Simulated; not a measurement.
# Ti2Mn4O8, PBE +U: a self-consistent calculation at fixed positions

Program: an electronic-structure code (development build), plane waves with its own PAW datasets. The cell is a known structure type with other elements put in, at an estimated volume. It was generated, and needn't be a real material.

## Input

Lengths are in Å, energies in eV and positions fractional. Keys for the starting density, mixing and convergence are left out.

```yaml
crystal:
  lattice:
    - [0.0, 5.7695759, 0.0]
    - [5.7695759, 0.0, 0.0]
    - [2.88478795, 2.88478795, -4.67650995]
  atoms:
    - { symbol: Ti, position: [0.0, 0.0, 0.0] }
    - { symbol: Ti, position: [0.75, 0.25, 0.5] }
    - { symbol: Mn, position: [0.875, 0.625, 0.75] }
    - { symbol: Mn, position: [0.375, 0.625, 0.25] }
    - { symbol: Mn, position: [0.375, 0.625, 0.75] }
    - { symbol: Mn, position: [0.375, 0.125, 0.25] }
    - { symbol: O, position: [0.624, 0.377, 0.246] }
    - { symbol: O, position: [0.127, 0.38, 0.746] }
    - { symbol: O, position: [0.13, 0.377, 0.246] }
    - { symbol: O, position: [0.127, 0.874, 0.746] }
    - { symbol: O, position: [0.126, 0.873, 0.254] }
    - { symbol: O, position: [0.623, 0.376, 0.754] }
    - { symbol: O, position: [0.62, 0.873, 0.254] }
    - { symbol: O, position: [0.623, 0.87, 0.754] }
kpoints:
  mp_grid: { grid: [4, 4, 4], shift: [0.0, 0.0, 0.0] }
magnetization:
  spin_polarized: true
scf:
  occupations: { method: fermi_dirac }
hamiltonian:
  pseudopotentials: { kind: paw }
  xc: pbe
  hubbard:
    projectors: atomic
    sites: [{ species: Ti, l: d, u: 2.31, j: 0.73 }]
basis:
  ecutwfc: 420
```

## Result

- Free energy: -25138.9656 eV per cell, -1795.6404 eV per atom (its zero depends on the PAW datasets)
- Energy extrapolated to zero smearing: -25138.9414 eV per cell
- Valence electrons: 132
- k-points at the start of the run: 36 (the crystal's symmetry wasn't imposed)
- Spin: collinear
- Total spin moment of the cell: about 0.0 μB

Electrons near each atom are the smooth valence density's integral over a sphere (radii in Å: Ti 1.40, Mn 1.40, O 0.95). The spheres may overlap, only waves up to 11 Å⁻¹ are summed, and the values aren't ionic charges. The spin moments are the program's own, from other spheres that don't overlap.

| Atom | Electrons | Spin moment, μB |
|---|---|---|
| Ti 1 | 11.94 | 0.00 |
| Ti 2 | 11.94 | 0.00 |
| Mn 3 | 14.61 | 3.77 |
| Mn 4 | 14.61 | -3.77 |
| Mn 5 | 14.61 | -3.77 |
| Mn 6 | 14.61 | 3.77 |
| O 7 | 5.75 | 0.03 |
| O 8 | 5.75 | -0.03 |
| O 9 | 5.75 | -0.03 |
| O 10 | 5.75 | 0.03 |
| O 11 | 5.75 | 0.03 |
| O 12 | 5.75 | 0.03 |
| O 13 | 5.75 | -0.03 |
| O 14 | 5.75 | -0.03 |

Long-wave Fourier components of the smooth valence density, as its integral over the cell times exp(-iG·r), in electrons:

| h k l | d, Å | Re | Im |
|---|---|---|---|
| 0 1 0 | 4.910 | -8.94 | 8.94 |
| 0 1 1 | 4.910 | -8.94 | -8.94 |
| 1 0 0 | 4.910 | -8.94 | -8.94 |
| 1 0 1 | 4.910 | -8.94 | 8.94 |
| 1 1 0 | 3.074 | 14.6 | 0.00 |
| 1 1 2 | 3.074 | 14.6 | 0.00 |
| 1 -1 1 | 3.074 | 14.6 | 0.00 |
| 1 -1 -1 | 3.074 | 14.6 | 0.00 |
| 0 2 1 | 2.885 | 14.0 | 0.00 |
| 2 0 1 | 2.885 | 14.0 | 0.00 |
| 0 1 2 | 2.743 | 20.4 | -20.4 |
| 0 1 -1 | 2.743 | 20.4 | 20.4 |
| 1 0 2 | 2.743 | 20.4 | 20.4 |
| 1 0 -1 | 2.743 | 20.4 | -20.4 |

This state isn't known to be the ground state.
